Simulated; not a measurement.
# F2S2Ho2, r2SCAN +U: a self-consistent calculation at fixed positions

Program: an electronic-structure code (development build), plane waves with its own PAW datasets. The cell is disordered. It was generated, and needn't be a real material.

## Input

Lengths are in Å, energies in eV and positions fractional. Keys for the starting density, mixing and convergence are left out.

```yaml
crystal:
  lattice:
    - [4.512318, 0.923974, -0.293776]
    - [-0.035345, 4.572948, 0.80885]
    - [-0.631684, 0.029267, 4.785655]
  atoms:
    - { symbol: F, position: [0.008731, 0.092272, 0.771185] }
    - { symbol: F, position: [0.120964, 0.313183, 0.526794] }
    - { symbol: S, position: [0.641302, 0.373783, 0.559198] }
    - { symbol: S, position: [0.751318, 0.80636, 0.812959] }
    - { symbol: Ho, position: [0.079854, 0.851116, 0.366385] }
    - { symbol: Ho, position: [0.352864, 0.370653, 0.007727] }
kpoints:
  mp_grid: { grid: [4, 4, 4], shift: [0.5, 0.5, 0.5] }
magnetization:
  spin_polarized: false
scf:
  occupations: { method: fermi_dirac }
hamiltonian:
  pseudopotentials: { kind: paw }
  xc: r2scan
  hubbard:
    projectors: all-electron-ortho-atomic
    sites: [{ species: Ho, l: f, u_eff: 4.29 }]
basis:
  ecutwfc: 500
```

## Result

- Free energy: -26083.3437 eV per cell, -4347.2239 eV per atom (its zero depends on the PAW datasets)
- Energy extrapolated to zero smearing: -26083.2171 eV per cell
- Valence electrons: 68
- k-points at the start of the run: 32
- Spin: not polarised

Electrons near each atom are the smooth valence density's integral over a sphere (radii in Å: F 0.96, S 1.32, Ho 1.40). The spheres may overlap, only waves up to 11 Å⁻¹ are summed, and the values aren't ionic charges.

| Atom | Electrons |
|---|---|
| F 1 | 6.91 |
| F 2 | 6.85 |
| S 3 | 5.55 |
| S 4 | 5.45 |
| Ho 5 | 18.88 |
| Ho 6 | 18.91 |

Eigenvalues of the Hubbard occupation matrices (for one spin):

- Ho 5 4f: 0.01 0.28 1.00 1.00 1.00 1.00 1.00
- Ho 6 4f: 0.01 0.26 1.00 1.00 1.00 1.00 1.00

Long-wave Fourier components of the smooth valence density, as its integral over the cell times exp(-iG·r), in electrons:

| h k l | d, Å | Re | Im |
|---|---|---|---|
| 0 0 1 | 4.622 | -2.24 | -0.60 |
| 0 1 0 | 4.456 | -0.46 | -6.84 |
| 1 0 0 | 4.420 | 12.5 | -18.4 |
| 1 0 -1 | 3.638 | -10.2 | -0.62 |
| 0 1 1 | 3.635 | -0.19 | -12.0 |
| 1 1 0 | 3.554 | 10.6 | 16.3 |
| 0 1 -1 | 2.904 | -19.4 | -8.51 |
| 1 0 1 | 2.882 | -24.3 | -6.32 |
| 1 -1 0 | 2.841 | 23.3 | -5.58 |
| 1 1 -1 | 2.828 | -15.3 | 17.9 |
| 1 -1 -1 | 2.808 | 24.2 | 3.10 |
| 1 1 1 | 2.807 | -0.26 | 4.71 |
| 0 0 2 | 2.311 | 9.80 | 9.85 |
| 1 0 -2 | 2.273 | -12.4 | -21.6 |

This state isn't known to be the ground state.
